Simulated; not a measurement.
# SeBeO4, r2SCAN: a self-consistent calculation at fixed positions

Program: an electronic-structure code (development build), plane waves with its own PAW datasets. The cell is a known structure type with other elements put in, at an estimated volume, with no exact symmetry. It was generated, and needn't be a real material.

## Input

Lengths are in Å, energies in eV and positions fractional. Keys for the starting density, mixing and convergence are left out.

```yaml
crystal:
  lattice:
    - [0.00357829, 4.57280121, -0.00203461]
    - [4.57012997, 0.00357829, -0.0008821]
    - [2.28753167, 2.28975288, -3.50969799]
  atoms:
    - { symbol: Se, position: [0.972101, 0.006439, 0.014232] }
    - { symbol: Be, position: [0.750407, 0.267285, 0.521636] }
    - { symbol: O, position: [0.345681, 0.991236, 0.756919] }
    - { symbol: O, position: [0.006577, 0.112492, 0.289527] }
    - { symbol: O, position: [0.891203, 0.241601, 0.748349] }
    - { symbol: O, position: [0.738186, 0.634035, 0.261016] }
kpoints:
  mp_grid: { grid: [5, 5, 5], shift: [0.5, 0.0, 0.5] }
magnetization:
  spin_polarized: false
scf:
  occupations: { method: gaussian, width: 0.1872 }
  lower_state_search: "off"
hamiltonian:
  pseudopotentials: { kind: paw }
  xc: r2scan
basis:
  ecutwfc: 500
```

## Result

- Free energy: -7841.5821 eV per cell, -1306.9304 eV per atom (its zero depends on the PAW datasets)
- Energy extrapolated to zero smearing: -7841.5821 eV per cell
- Valence electrons: 42
- k-points at the start of the run: 63
- Spin: not polarised

Electrons near each atom are the smooth valence density's integral over a sphere (radii in Å: Se 1.40, Be 1.31, O 0.95). The spheres may overlap, only waves up to 11 Å⁻¹ are summed, and the values aren't ionic charges.

| Atom | Electrons |
|---|---|
| Se 1 | 20.15 |
| Be 2 | 5.18 |
| O 3 | 5.99 |
| O 4 | 5.87 |
| O 5 | 6.36 |
| O 6 | 6.13 |

Long-wave Fourier components of the smooth valence density, as its integral over the cell times exp(-iG·r), in electrons:

| h k l | d, Å | Re | Im |
|---|---|---|---|
| 1 0 1 | 3.833 | 16.2 | -3.79 |
| 0 1 1 | 3.830 | 16.8 | 4.83 |
| 1 0 0 | 3.829 | 17.4 | 6.64 |
| 0 1 0 | 3.829 | 17.6 | -5.50 |
| 0 0 1 | 3.508 | 9.32 | -0.75 |
| 1 1 1 | 3.235 | 10.6 | 2.15 |
| 1 -1 0 | 3.230 | 11.9 | 2.35 |
| 1 1 2 | 2.379 | 10.6 | 11.3 |
| 1 1 0 | 2.377 | 9.85 | -10.2 |
| 1 -1 1 | 2.377 | 7.94 | -9.86 |
| 1 -1 -1 | 2.376 | 7.89 | 12.6 |
| 2 0 1 | 2.286 | 0.24 | 1.95 |
| 0 2 1 | 2.285 | 1.90 | -0.59 |
| 1 0 2 | 2.083 | 4.59 | -1.23 |

This state isn't known to be the ground state.
